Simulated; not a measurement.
# SCH4, r2SCAN0: a self-consistent calculation at fixed positions

Program: an electronic-structure code (development build), plane waves with its own PAW datasets. The system is an isolated atom, molecule or cluster in a periodic box.

## Input

Lengths are in Å, energies in eV and positions fractional. Keys for the starting density, mixing and convergence are left out.

```yaml
crystal:
  lattice:
    - [12.30587, 0.0, 0.0]
    - [0.0, 12.156133, 0.0]
    - [0.0, 0.0, 12.171148]
  atoms:
    - { symbol: S, position: [0.594844472, 0.473347363, 0.486886983] }
    - { symbol: C, position: [0.455265751, 0.534212615, 0.511194232] }
    - { symbol: H, position: [0.549773173, 0.410146154, 0.409640163] }
    - { symbol: H, position: [0.470356178, 0.589853846, 0.590359837] }
    - { symbol: H, position: [0.405155528, 0.467982405, 0.544934543] }
    - { symbol: H, position: [0.431930302, 0.572730485, 0.452319924] }
kpoints:
  mp_grid: { grid: [1, 1, 1], shift: [0, 0, 0] }
magnetization:
  spin_polarized: false
scf:
  occupations: { method: fermi_dirac }
hamiltonian:
  pseudopotentials: { kind: paw }
  xc: r2scan0
basis:
  ecutwfc: 500
```

## Result

- Free energy: -1220.5277 eV per cell, -203.4213 eV per atom (its zero depends on the PAW datasets)
- Valence electrons: 14
- k-points at the start of the run: 1
- Spin: not polarised

Electrons near each atom are the smooth valence density's integral over a sphere (radii in Å: S 1.32, C 1.06, H 0.66). The spheres may overlap, only waves up to 11 Å⁻¹ are summed, and the values aren't ionic charges.

| Atom | Electrons |
|---|---|
| S 1 | 5.58 |
| C 2 | 4.53 |
| H 3 | 0.78 |
| H 4 | 0.77 |
| H 5 | 0.87 |
| H 6 | 1.16 |

Long-wave Fourier components of the smooth valence density, as its integral over the cell times exp(-iG·r), in electrons:

| h k l | d, Å | Re | Im |
|---|---|---|---|
| 1 0 0 | 12.306 | -12.0 | 1.44 |
| 0 0 1 | 12.171 | -13.1 | -0.20 |
| 0 1 0 | 12.156 | -12.9 | 0.10 |
| 1 0 1 | 8.653 | 11.8 | -1.21 |
| 1 0 -1 | 8.653 | 10.6 | -1.44 |
| 1 1 0 | 8.648 | 12.0 | -1.57 |
| 1 -1 0 | 8.648 | 9.96 | -1.09 |
| 0 1 1 | 8.601 | 11.6 | 0.07 |
| 0 1 -1 | 8.601 | 12.5 | -0.28 |
| 1 1 1 | 7.050 | -11.4 | 1.27 |
| 1 1 -1 | 7.050 | -11.1 | 1.64 |
| 1 -1 1 | 7.050 | -10.3 | 0.96 |
| 1 -1 -1 | 7.050 | -8.35 | 1.00 |
| 2 0 0 | 6.153 | 7.18 | -1.54 |

This state isn't known to be the ground state.
